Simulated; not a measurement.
# Fe2O2Cl2, a composed functional: a self-consistent calculation at fixed positions

Program: an electronic-structure code (development build), plane waves with its own PAW datasets. The cell is strained, with displaced atoms. It was generated, and needn't be a real material.

## Input

Lengths are in Å, energies in eV and positions fractional. Keys for the starting density, mixing and convergence are left out.

```yaml
crystal:
  lattice:
    - [3.792695, 0.002965, -0.001121]
    - [0.006286, 8.08477, 0.014041]
    - [-0.000986, 0.005828, 3.350955]
  atoms:
    - { symbol: Fe, position: [0.969415, 0.096123, 0.498629], spin: 4.0 }
    - { symbol: Fe, position: [0.498966, 0.909618, 0.002107], spin: 4.0 }
    - { symbol: O, position: [0.998044, 0.900917, 0.023337] }
    - { symbol: O, position: [0.49871, 0.071968, 0.481508] }
    - { symbol: Cl, position: [0.987692, 0.303548, 0.04087] }
    - { symbol: Cl, position: [0.466762, 0.697703, 0.51698] }
kpoints:
  mp_grid: { grid: [5, 3, 5], shift: [0, 0, 0] }
magnetization:
  spin_polarized: true
scf:
  occupations: { method: fermi_dirac }
hamiltonian:
  pseudopotentials: { kind: paw }
  xc:
    exchange: pbe
    correlation: pbe
    exx: { coeff: 0.281, omega: 0.332 }
basis:
  ecutwfc: 420
```

## Result

- Free energy: -12255.0754 eV per cell, -2042.5126 eV per atom (its zero depends on the PAW datasets)
- Energy extrapolated to zero smearing: -12255.0753 eV per cell
- Valence electrons: 58
- k-points at the start of the run: 38
- Spin: collinear
- Total spin moment of the cell: about 10.0 μB

Electrons near each atom are the smooth valence density's integral over a sphere (radii in Å: Fe 1.40, O 0.95, Cl 1.28). The spheres may overlap, only waves up to 11 Å⁻¹ are summed, and the values aren't ionic charges. The spin moments are the program's own, from other spheres that don't overlap.

| Atom | Electrons | Spin moment, μB |
|---|---|---|
| Fe 1 | 15.69 | 3.78 |
| Fe 2 | 15.74 | 3.90 |
| O 3 | 5.73 | 0.47 |
| O 4 | 5.81 | 0.39 |
| Cl 5 | 6.26 | 0.21 |
| Cl 6 | 6.26 | 0.24 |

Long-wave Fourier components of the smooth valence density, as its integral over the cell times exp(-iG·r), in electrons:

| h k l | d, Å | Re | Im |
|---|---|---|---|
| 0 1 0 | 8.085 | 30.6 | 0.48 |
| 0 2 0 | 4.042 | 7.05 | 0.51 |
| 1 0 0 | 3.793 | -0.17 | 1.75 |
| 1 1 0 | 3.436 | 1.51 | -13.8 |
| 1 -1 0 | 3.432 | -3.27 | 17.7 |
| 0 0 1 | 3.351 | -0.16 | -2.13 |
| 0 1 1 | 3.099 | -1.28 | 9.21 |
| 0 1 -1 | 3.092 | 0.93 | 11.3 |
| 1 2 0 | 2.768 | -0.68 | -7.38 |
| 1 -2 0 | 2.764 | -3.45 | 9.44 |
| 0 3 0 | 2.695 | 0.68 | 0.10 |
| 0 2 1 | 2.584 | 0.38 | 28.7 |
| 0 2 -1 | 2.575 | -1.24 | 29.1 |
| 1 0 -1 | 2.512 | -7.09 | -0.17 |

This state isn't known to be the ground state.
